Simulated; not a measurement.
# Zn2Al4O8, a composed functional: a self-consistent calculation at fixed positions

Program: an electronic-structure code (development build), plane waves with its own PAW datasets. The cell is a known structure type with other elements put in, at an estimated volume, with no exact symmetry. It was generated, and needn't be a real material.

## Input

Lengths are in Å, energies in eV and positions fractional. Keys for the starting density, mixing and convergence are left out.

```yaml
crystal:
  lattice:
    - [-0.00975447, 4.11574272, 4.15698414]
    - [4.18124906, -0.02645729, 4.17368595]
    - [4.17517403, 4.12637151, -0.02038326]
  atoms:
    - { symbol: Zn, position: [0.135215, 0.118625, 0.128311] }
    - { symbol: Zn, position: [0.866917, 0.878555, 0.877774] }
    - { symbol: Al, position: [0.487757, 0.507003, 0.504217] }
    - { symbol: Al, position: [0.998946, 0.498579, 0.498404] }
    - { symbol: Al, position: [0.494974, 0.506494, 0.001533] }
    - { symbol: Al, position: [0.495275, 0.001007, 0.499602] }
    - { symbol: O, position: [0.265422, 0.264651, 0.264907] }
    - { symbol: O, position: [0.290246, 0.740842, 0.732226] }
    - { symbol: O, position: [0.259938, 0.265638, 0.704614] }
    - { symbol: O, position: [0.732346, 0.289459, 0.742438] }
    - { symbol: O, position: [0.712471, 0.268078, 0.256732] }
    - { symbol: O, position: [0.741442, 0.734889, 0.729881] }
    - { symbol: O, position: [0.259421, 0.698644, 0.265342] }
    - { symbol: O, position: [0.739621, 0.745247, 0.282463] }
kpoints:
  mp_grid: { grid: [4, 4, 4], shift: [0.5, 0.5, 0.0] }
magnetization:
  spin_polarized: false
scf:
  occupations: { method: fermi_dirac }
  lower_state_search: "off"
hamiltonian:
  pseudopotentials: { kind: paw }
  xc: { exchange: r2scan, correlation: pbesol }
basis:
  ecutwfc: 500
```

## Result

- Free energy: -13410.2980 eV per cell, -957.8784 eV per atom (its zero depends on the PAW datasets)
- Energy extrapolated to zero smearing: -13410.2980 eV per cell
- Valence electrons: 84
- k-points at the start of the run: 32
- Spin: not polarised

Electrons near each atom are the smooth valence density's integral over a sphere (radii in Å: Zn 1.40, Al 1.40, O 0.95). The spheres may overlap, only waves up to 11 Å⁻¹ are summed, and the values aren't ionic charges.

| Atom | Electrons |
|---|---|
| Zn 1 | 11.50 |
| Zn 2 | 11.64 |
| Al 3 | 3.08 |
| Al 4 | 3.29 |
| Al 5 | 3.22 |
| Al 6 | 3.19 |
| O 7 | 5.87 |
| O 8 | 5.86 |
| O 9 | 5.85 |
| O 10 | 5.83 |
| O 11 | 5.82 |
| O 12 | 5.84 |
| O 13 | 5.88 |
| O 14 | 5.84 |

Long-wave Fourier components of the smooth valence density, as the integral over the cell of the density times exp(-iG·r), in electrons:

| h k l | d, Å | Re | Im |
|---|---|---|---|
| 0 1 0 | 4.827 | 6.13 | 0.12 |
| 0 0 1 | 4.818 | 5.93 | -0.41 |
| 1 0 0 | 4.801 | 5.52 | -0.19 |
| 1 1 1 | 4.786 | -5.24 | 0.32 |
| 0 1 1 | 4.183 | 0.50 | -0.06 |
| 1 1 0 | 4.175 | -0.63 | 0.83 |
| 1 0 1 | 4.134 | -1.14 | 0.84 |
| 1 0 -1 | 2.957 | 17.6 | 1.08 |
| 1 2 1 | 2.954 | -18.1 | 1.28 |
| 0 1 -1 | 2.951 | 17.7 | -0.11 |
| 1 -1 0 | 2.946 | 17.7 | -0.15 |
| 1 1 2 | 2.935 | -17.9 | 0.64 |
| 2 1 1 | 2.925 | -17.5 | -0.57 |
| 0 2 1 | 2.523 | -8.99 | -0.21 |

This state isn't known to be the ground state.
